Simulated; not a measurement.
# As4H12, PBE: a self-consistent calculation at fixed positions

Program: an electronic-structure code (development build), plane waves with its own PAW datasets. The cell matches entry 1010133 of the Crystallography Open Database, at 0.980 times its volume per atom.

## Input

Lengths are in Å, energies in eV and positions fractional. Keys for the starting density, mixing and convergence are left out.

```yaml
crystal:
  lattice:
    - [6.357062, 0.0, 0.0]
    - [0.0, 6.357062, 0.0]
    - [0.0, 0.0, 6.357062]
  atoms:
    - { symbol: As, position: [0.25, 0.25, 0.25] }
    - { symbol: As, position: [0.25, 0.75, 0.75] }
    - { symbol: As, position: [0.75, 0.75, 0.25] }
    - { symbol: As, position: [0.75, 0.25, 0.75] }
    - { symbol: H, position: [0.184, 0.5, 0.0] }
    - { symbol: H, position: [0.0, 0.684, 0.5] }
    - { symbol: H, position: [0.816, 0.5, 0.0] }
    - { symbol: H, position: [0.0, 0.316, 0.5] }
    - { symbol: H, position: [0.0, 0.184, 0.5] }
    - { symbol: H, position: [0.5, 0.0, 0.684] }
    - { symbol: H, position: [0.0, 0.816, 0.5] }
    - { symbol: H, position: [0.5, 0.0, 0.316] }
    - { symbol: H, position: [0.316, 0.5, 0.0] }
    - { symbol: H, position: [0.5, 0.0, 0.184] }
    - { symbol: H, position: [0.684, 0.5, 0.0] }
    - { symbol: H, position: [0.5, 0.0, 0.816] }
kpoints:
  mp_grid: { grid: [3, 3, 3], shift: [0.5, 0.5, 0.5] }
magnetization:
  spin_polarized: false
scf:
  occupations: { method: fermi_dirac }
  lower_state_search: "off"
hamiltonian:
  pseudopotentials: { kind: paw }
  xc: pbe
basis:
  ecutwfc: 420
```

## Result

- Free energy: -19601.0808 eV per cell, -1225.0676 eV per atom (its zero depends on the PAW datasets)
- Energy extrapolated to zero smearing: -19600.9071 eV per cell
- Valence electrons: 72
- k-points at the start of the run: 4
- Spin: not polarised

Electrons near each atom are the smooth valence density's integral over a sphere (radii in Å: As 1.40, H 0.66). The spheres may overlap, only waves up to 11 Å⁻¹ are summed, and the values aren't ionic charges.

| Atom | Electrons |
|---|---|
| As 1 | 13.57 |
| As 2 | 13.57 |
| As 3 | 13.57 |
| As 4 | 13.57 |
| H 5 | 0.69 |
| H 6 | 0.69 |
| H 7 | 0.69 |
| H 8 | 0.69 |
| H 9 | 0.69 |
| H 10 | 0.69 |
| H 11 | 0.69 |
| H 12 | 0.69 |
| H 13 | 0.69 |
| H 14 | 0.69 |
| H 15 | 0.69 |
| H 16 | 0.69 |

Long-wave Fourier components of the smooth valence density, as its integral over the cell times exp(-iG·r), in electrons:

| h k l | d, Å | Re | Im |
|---|---|---|---|
| 0 1 1 | 4.495 | -2.90 | 0.00 |
| 0 1 -1 | 4.495 | -2.90 | 0.00 |
| 1 0 1 | 4.495 | -2.90 | 0.00 |
| 1 0 -1 | 4.495 | -2.90 | 0.00 |
| 1 1 0 | 4.495 | -2.90 | 0.00 |
| 1 -1 0 | 4.495 | -2.90 | 0.00 |
| 1 1 1 | 3.670 | 0.00 | 44.7 |
| 1 1 -1 | 3.670 | 0.00 | -44.7 |
| 1 -1 1 | 3.670 | 0.00 | -44.7 |
| 1 -1 -1 | 3.670 | 0.00 | 44.7 |
| 0 0 2 | 3.179 | -38.0 | 0.00 |
| 0 2 0 | 3.179 | -38.0 | 0.00 |
| 2 0 0 | 3.179 | -38.0 | 0.00 |
| 0 1 2 | 2.843 | -4.14 | 0.00 |

This state isn't known to be the ground state.
